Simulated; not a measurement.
# S4Cs2Ti3, r2SCAN: a self-consistent calculation at fixed positions

Program: an electronic-structure code (development build), plane waves with its own PAW datasets. The cell is a known structure type with other elements put in, at an estimated volume. It was generated, and needn't be a real material.

## Input

Lengths are in Å, energies in eV and positions fractional. Keys for the starting density, mixing and convergence are left out.

```yaml
crystal:
  lattice:
    - [3.10455423, 0.0, 5.25370242]
    - [3.10579177, -6.93915427, 0.0]
    - [3.10702832, 0.0, -5.25370242]
  atoms:
    - { symbol: S, position: [0.557, 0.214, 0.22] }
    - { symbol: S, position: [0.229, 0.214, 0.566] }
    - { symbol: S, position: [0.443, 0.786, 0.78] }
    - { symbol: S, position: [0.771, 0.786, 0.434] }
    - { symbol: Cs, position: [0.163, 0.674, 0.163] }
    - { symbol: Cs, position: [0.837, 0.326, 0.837] }
    - { symbol: Ti, position: [0.5, 0.0, 0.5] }
    - { symbol: Ti, position: [0.0, 0.0, 0.5] }
    - { symbol: Ti, position: [0.5, 0.0, 0.0] }
kpoints:
  mp_grid: { grid: [4, 3, 4], shift: [0.5, 0.0, 0.5] }
magnetization:
  spin_polarized: false
scf:
  occupations: { method: fermi_dirac }
  lower_state_search: "off"
hamiltonian:
  pseudopotentials: { kind: paw }
  xc: r2scan
basis:
  ecutwfc: 500
```

## Result

- Free energy: -22518.7487 eV per cell, -2502.0832 eV per atom (its zero depends on the PAW datasets)
- Energy extrapolated to zero smearing: -22518.7143 eV per cell
- Valence electrons: 78
- k-points at the start of the run: 24
- Spin: not polarised

Electrons near each atom are the smooth valence density's integral over a sphere (radii in Å: S 1.32, Cs 1.40, Ti 1.40). The spheres may overlap, only waves up to 11 Å⁻¹ are summed, and the values aren't ionic charges.

| Atom | Electrons |
|---|---|
| S 1 | 5.62 |
| S 2 | 5.62 |
| S 3 | 5.62 |
| S 4 | 5.62 |
| Cs 5 | 6.71 |
| Cs 6 | 6.71 |
| Ti 7 | 11.29 |
| Ti 8 | 11.21 |
| Ti 9 | 11.33 |

Long-wave Fourier components of the smooth valence density, as its integral over the cell times exp(-iG·r), in electrons:

| h k l | d, Å | Re | Im |
|---|---|---|---|
| 0 1 0 | 6.939 | 30.4 | 0.00 |
| 1 0 -1 | 5.254 | -7.59 | 0.00 |
| 0 0 1 | 4.990 | -10.3 | 0.00 |
| 0 1 1 | 4.990 | -10.3 | 0.00 |
| 1 0 0 | 4.989 | -11.0 | 0.00 |
| 1 1 0 | 4.989 | -11.0 | 0.00 |
| 1 1 -1 | 4.189 | -15.2 | 0.00 |
| 1 -1 -1 | 4.189 | -15.2 | 0.00 |
| 0 1 -1 | 3.499 | -13.2 | 0.00 |
| 0 2 1 | 3.499 | -13.2 | 0.00 |
| 1 2 0 | 3.498 | -12.9 | 0.00 |
| 1 -1 0 | 3.498 | -12.9 | 0.00 |
| 0 2 0 | 3.470 | 8.28 | 0.00 |
| 1 1 1 | 3.106 | 10.3 | 0.00 |

This state isn't known to be the ground state.
